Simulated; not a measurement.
# TiPt3, a composed functional: a self-consistent calculation at fixed positions

Program: an electronic-structure code (development build), plane waves with its own PAW datasets. The cell is strained, with displaced atoms. It was generated, and needn't be a real material.

## Input

Lengths are in Å, energies in eV and positions fractional. Keys for the starting density, mixing and convergence are left out.

```yaml
crystal:
  lattice:
    - [3.955243, 0.010243, 0.060188]
    - [0.010243, 3.798196, -0.087771]
    - [0.060188, -0.087771, 3.750183]
  atoms:
    - { symbol: Ti, position: [0.046892, 0.990708, 0.951746], spin: 1.0 }
    - { symbol: Pt, position: [0.062874, 0.498754, 0.602903] }
    - { symbol: Pt, position: [0.554378, 0.926009, 0.516515] }
    - { symbol: Pt, position: [0.487659, 0.453196, 0.080898] }
kpoints:
  mp_grid: { grid: [3, 3, 3], shift: [0, 0, 0] }
magnetization:
  spin_polarized: true
scf:
  occupations: { method: methfessel_paxton, width: 0.266 }
hamiltonian:
  pseudopotentials: { kind: paw }
  xc: { exchange: pbesol, correlation: pbesol, exx: { coeff: 0.085 } }
basis:
  ecutwfc: 420
```

## Result

The hybrid ran on the mesh above. Its free energy and density were then corrected to a 5×5×5 mesh, by adding the change that a PBEsol run showed between the two meshes.

- Free energy: -39667.6923 eV per cell, -9916.9231 eV per atom (its zero depends on the PAW datasets)
- Valence electrons: 66
- k-points at the start of the run: 14
- Spin: collinear
- Total spin moment of the cell: about 0.0 μB

Electrons near each atom are the smooth valence density's integral over a sphere (radii in Å: Ti 1.40, Pt 1.40). The spheres may overlap, only waves up to 11 Å⁻¹ are summed, and the values aren't ionic charges. The spin moments are the program's own, from other spheres that don't overlap.

| Atom | Electrons | Spin moment, μB |
|---|---|---|
| Ti 1 | 11.68 | 0.02 |
| Pt 2 | 17.61 | 0.00 |
| Pt 3 | 17.49 | 0.00 |
| Pt 4 | 17.52 | 0.00 |

Long-wave Fourier components of the smooth valence density, as its integral over the cell times exp(-iG·r), in electrons:

| h k l | d, Å | Re | Im |
|---|---|---|---|
| 1 0 0 | 3.954 | -5.18 | -4.24 |
| 0 1 0 | 3.795 | -5.26 | 2.44 |
| 0 0 1 | 3.746 | -3.68 | 5.43 |
| 1 0 1 | 2.763 | 1.68 | 8.58 |
| 1 1 0 | 2.747 | -3.29 | 4.60 |
| 0 1 -1 | 2.730 | -0.86 | -8.10 |
| 1 -1 0 | 2.729 | 0.00 | 6.54 |
| 1 0 -1 | 2.678 | -2.57 | -13.9 |
| 0 1 1 | 2.606 | -4.48 | -4.62 |
| 1 -1 1 | 2.266 | 20.0 | -18.3 |
| 1 1 -1 | 2.228 | 24.1 | 6.67 |
| 1 1 1 | 2.203 | 23.9 | -6.90 |
| 1 -1 -1 | 2.150 | 23.4 | -4.00 |
| 2 0 0 | 1.977 | 19.3 | -10.0 |

This state isn't known to be the ground state.
